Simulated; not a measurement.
# Ni2I4, r2SCAN: a self-consistent calculation at fixed positions

Program: an electronic-structure code (development build), plane waves with its own PAW datasets. The cell is strained, with displaced atoms. It was generated, and needn't be a real material.

## Input

Lengths are in Å, energies in eV and positions fractional. Keys for the starting density, mixing and convergence are left out.

```yaml
crystal:
  lattice:
    - [5.958803, 3.454128, 0.018396]
    - [-1.982746, 3.448029, -0.005545]
    - [-1.964398, 1.149181, 6.677785]
  atoms:
    - { symbol: Ni, position: [0.057057, 0.996055, 0.012304] }
    - { symbol: Ni, position: [0.499384, 0.494211, 0.032154] }
    - { symbol: I, position: [0.152855, 0.613046, 0.72317] }
    - { symbol: I, position: [0.657882, 0.066465, 0.772427] }
    - { symbol: I, position: [0.366423, 0.854334, 0.279479] }
    - { symbol: I, position: [0.852059, 0.404804, 0.241455] }
kpoints:
  mp_grid: { grid: [3, 5, 3], shift: [0.0, 0.0, 0.0] }
magnetization:
  spin_polarized: false
scf:
  occupations: { method: cold, width: 0.1084 }
  lower_state_search: "off"
hamiltonian:
  pseudopotentials: { kind: paw }
  xc: r2scan
basis:
  ecutwfc: 500
```

## Result

- Free energy: -41801.9302 eV per cell, -6966.9884 eV per atom (its zero depends on the PAW datasets)
- Energy extrapolated to zero smearing: -41801.9305 eV per cell
- Valence electrons: 104
- k-points at the start of the run: 23
- Spin: not polarised

Electrons near each atom are the smooth valence density's integral over a sphere (radii in Å: Ni 1.38, I 1.40). The spheres may overlap, only waves up to 11 Å⁻¹ are summed, and the values aren't ionic charges.

| Atom | Electrons |
|---|---|
| Ni 1 | 17.10 |
| Ni 2 | 17.14 |
| I 3 | 15.01 |
| I 4 | 15.01 |
| I 5 | 15.07 |
| I 6 | 15.06 |

Long-wave Fourier components of the smooth valence density, as its integral over the cell times exp(-iG·r), in electrons:

| h k l | d, Å | Re | Im |
|---|---|---|---|
| 1 0 0 | 6.794 | -1.72 | -4.79 |
| 0 0 1 | 6.684 | 30.9 | -4.70 |
| 1 0 -1 | 5.211 | -1.23 | -2.85 |
| 1 0 1 | 4.416 | -0.75 | 3.19 |
| 0 1 0 | 3.815 | -0.71 | 5.55 |
| 0 1 1 | 3.809 | 1.08 | 2.18 |
| 1 1 0 | 3.400 | 28.7 | -4.10 |
| 2 0 0 | 3.397 | 12.4 | -8.22 |
| 1 -1 -1 | 3.387 | 41.1 | -3.38 |
| 0 0 2 | 3.342 | -15.0 | -5.62 |
| 1 1 1 | 3.262 | -16.4 | -9.03 |
| 1 -1 0 | 3.258 | -13.3 | 0.09 |
| 2 0 -1 | 3.252 | -15.5 | -2.89 |
| 1 0 -2 | 3.215 | 2.61 | -2.86 |

This state isn't known to be the ground state.
